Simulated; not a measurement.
# Pt2H8K4, PBE: a self-consistent calculation at fixed positions

Program: an electronic-structure code (development build), plane waves with its own PAW datasets. The cell is disordered. It was generated, and needn't be a real material.

## Input

Lengths are in Å, energies in eV and positions fractional. Keys for the starting density, mixing and convergence are left out.

```yaml
crystal:
  lattice:
    - [6.900183, -0.451723, -0.72502]
    - [-1.204364, 6.13478, 0.536888]
    - [-0.405862, 0.393642, 6.799185]
  atoms:
    - { symbol: Pt, position: [0.485307, 0.34966, 0.445567] }
    - { symbol: Pt, position: [0.655062, 0.417623, 0.967953] }
    - { symbol: H, position: [0.852015, 0.31833, 0.526727] }
    - { symbol: H, position: [0.612409, 0.206458, 0.73354] }
    - { symbol: H, position: [0.392849, 0.256285, 0.133562] }
    - { symbol: H, position: [0.325857, 0.526354, 0.177971] }
    - { symbol: H, position: [0.978436, 0.089728, 0.139813] }
    - { symbol: H, position: [0.207051, 0.100297, 0.270205] }
    - { symbol: H, position: [0.135912, 0.306754, 0.230217] }
    - { symbol: H, position: [0.004699, 0.101591, 0.418738] }
    - { symbol: K, position: [0.035656, 0.670468, 0.278607] }
    - { symbol: K, position: [0.871355, 0.959845, 0.779829] }
    - { symbol: K, position: [0.30357, 0.693045, 0.79835] }
    - { symbol: K, position: [0.592284, 0.935191, 0.260955] }
kpoints:
  mp_grid: { grid: [3, 3, 3], shift: [0.0, 0.5, 0.0] }
magnetization:
  spin_polarized: false
scf:
  occupations: { method: fermi_dirac }
  lower_state_search: "off"
hamiltonian:
  pseudopotentials: { kind: paw }
  xc: pbe
basis:
  ecutwfc: 420
```

## Result

- Free energy: -31314.8588 eV per cell, -2236.7756 eV per atom (its zero depends on the PAW datasets)
- Energy extrapolated to zero smearing: -31314.7946 eV per cell
- Valence electrons: 80
- k-points at the start of the run: 14
- Spin: not polarised

Electrons near each atom are the smooth valence density's integral over a sphere (radii in Å: Pt 1.40, H 0.66, K 1.40). The spheres may overlap, only waves up to 11 Å⁻¹ are summed, and the values aren't ionic charges.

| Atom | Electrons |
|---|---|
| Pt 1 | 16.54 |
| Pt 2 | 16.67 |
| H 3 | 0.50 |
| H 4 | 0.52 |
| H 5 | 0.50 |
| H 6 | 0.54 |
| H 7 | 0.54 |
| H 8 | 0.49 |
| H 9 | 0.44 |
| H 10 | 0.52 |
| K 11 | 7.85 |
| K 12 | 7.84 |
| K 13 | 7.81 |
| K 14 | 7.84 |

Long-wave Fourier components of the smooth valence density, as its integral over the cell times exp(-iG·r), in electrons:

| h k l | d, Å | Re | Im |
|---|---|---|---|
| 0 0 1 | 6.683 | 2.17 | -6.13 |
| 1 0 0 | 6.649 | -20.0 | 11.4 |
| 0 1 0 | 6.014 | -14.4 | -7.59 |
| 1 -1 0 | 5.124 | 5.08 | -16.4 |
| 1 0 -1 | 5.061 | 6.36 | 7.85 |
| 0 1 1 | 4.750 | -7.15 | 6.66 |
| 1 -1 -1 | 4.527 | -0.01 | -4.07 |
| 1 0 1 | 4.429 | 1.21 | 13.7 |
| 0 1 -1 | 4.235 | -1.12 | 4.30 |
| 1 1 0 | 4.002 | 21.6 | 17.5 |
| 1 -1 1 | 3.723 | -10.7 | 0.92 |
| 1 1 -1 | 3.438 | 2.09 | -29.1 |
| 1 1 1 | 3.428 | 12.2 | 1.84 |
| 0 0 2 | 3.341 | -1.50 | 18.3 |

This state isn't known to be the ground state.
